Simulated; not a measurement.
# V3F8, a composed functional: a self-consistent calculation at fixed positions

Program: an electronic-structure code (development build), plane waves with its own PAW datasets. The cell is a known structure type with other elements put in, at an estimated volume. It was generated, and needn't be a real material.

## Input

Lengths are in Å, energies in eV and positions fractional. Keys for the starting density, mixing and convergence are left out.

```yaml
crystal:
  lattice:
    - [0.0, 3.17193871, 0.0]
    - [10.41753737, -1.58596886, 0.0]
    - [1.23264249, 0.0, -4.97342994]
  atoms:
    - { symbol: V, position: [0.0, 0.0, 0.5] }
    - { symbol: V, position: [0.1766, 0.3532, 0.632] }
    - { symbol: V, position: [0.8234, 0.6468, 0.368] }
    - { symbol: F, position: [0.47, 0.94, 0.752] }
    - { symbol: F, position: [0.53, 0.06, 0.248] }
    - { symbol: F, position: [0.095, 0.19, 0.573] }
    - { symbol: F, position: [0.905, 0.81, 0.427] }
    - { symbol: F, position: [0.665, 0.33, 0.905] }
    - { symbol: F, position: [0.335, 0.67, 0.095] }
    - { symbol: F, position: [0.286, 0.572, 0.638] }
    - { symbol: F, position: [0.714, 0.428, 0.362] }
kpoints:
  mp_grid: { grid: [6, 2, 4], shift: [0.5, 0.5, 0.0] }
magnetization:
  spin_polarized: false
scf:
  occupations: { method: gaussian, width: 0.0126 }
  lower_state_search: "off"
hamiltonian:
  pseudopotentials: { kind: paw }
  xc: { exchange: rpw86, correlation: none }
basis:
  ecutwfc: 420
```

## Result

- Free energy: -15181.5267 eV per cell, -1380.1388 eV per atom (its zero depends on the PAW datasets)
- Energy extrapolated to zero smearing: -15181.5259 eV per cell
- Valence electrons: 95
- k-points at the start of the run: 24
- Spin: not polarised

Electrons near each atom are the smooth valence density's integral over a sphere (radii in Å: V 1.40, F 0.96). The spheres may overlap, only waves up to 11 Å⁻¹ are summed, and the values aren't ionic charges.

| Atom | Electrons |
|---|---|
| V 1 | 12.12 |
| V 2 | 12.37 |
| V 3 | 12.37 |
| F 4 | 6.68 |
| F 5 | 6.68 |
| F 6 | 6.73 |
| F 7 | 6.73 |
| F 8 | 6.65 |
| F 9 | 6.65 |
| F 10 | 6.69 |
| F 11 | 6.69 |

Long-wave Fourier components of the smooth valence density, as its integral over the cell times exp(-iG·r), in electrons:

| h k l | d, Å | Re | Im |
|---|---|---|---|
| 0 1 0 | 10.112 | -3.67 | 0.00 |
| 0 2 0 | 5.056 | 5.86 | 0.00 |
| 0 0 1 | 4.973 | -33.5 | 0.00 |
| 0 1 1 | 4.960 | 11.2 | 0.00 |
| 0 1 -1 | 4.090 | -17.3 | 0.00 |
| 0 2 1 | 4.068 | -25.3 | 0.00 |
| 0 3 0 | 3.370 | 28.8 | 0.00 |
| 0 2 -1 | 3.183 | 7.59 | 0.00 |
| 0 3 1 | 3.166 | -15.7 | 0.00 |
| 1 0 0 | 3.134 | 5.86 | 0.00 |
| 1 -1 0 | 3.134 | 5.86 | 0.00 |
| 1 1 0 | 2.870 | -1.67 | 0.00 |
| 1 -2 0 | 2.870 | -1.67 | 0.00 |
| 1 0 1 | 2.697 | -5.63 | 0.00 |

This state isn't known to be the ground state.
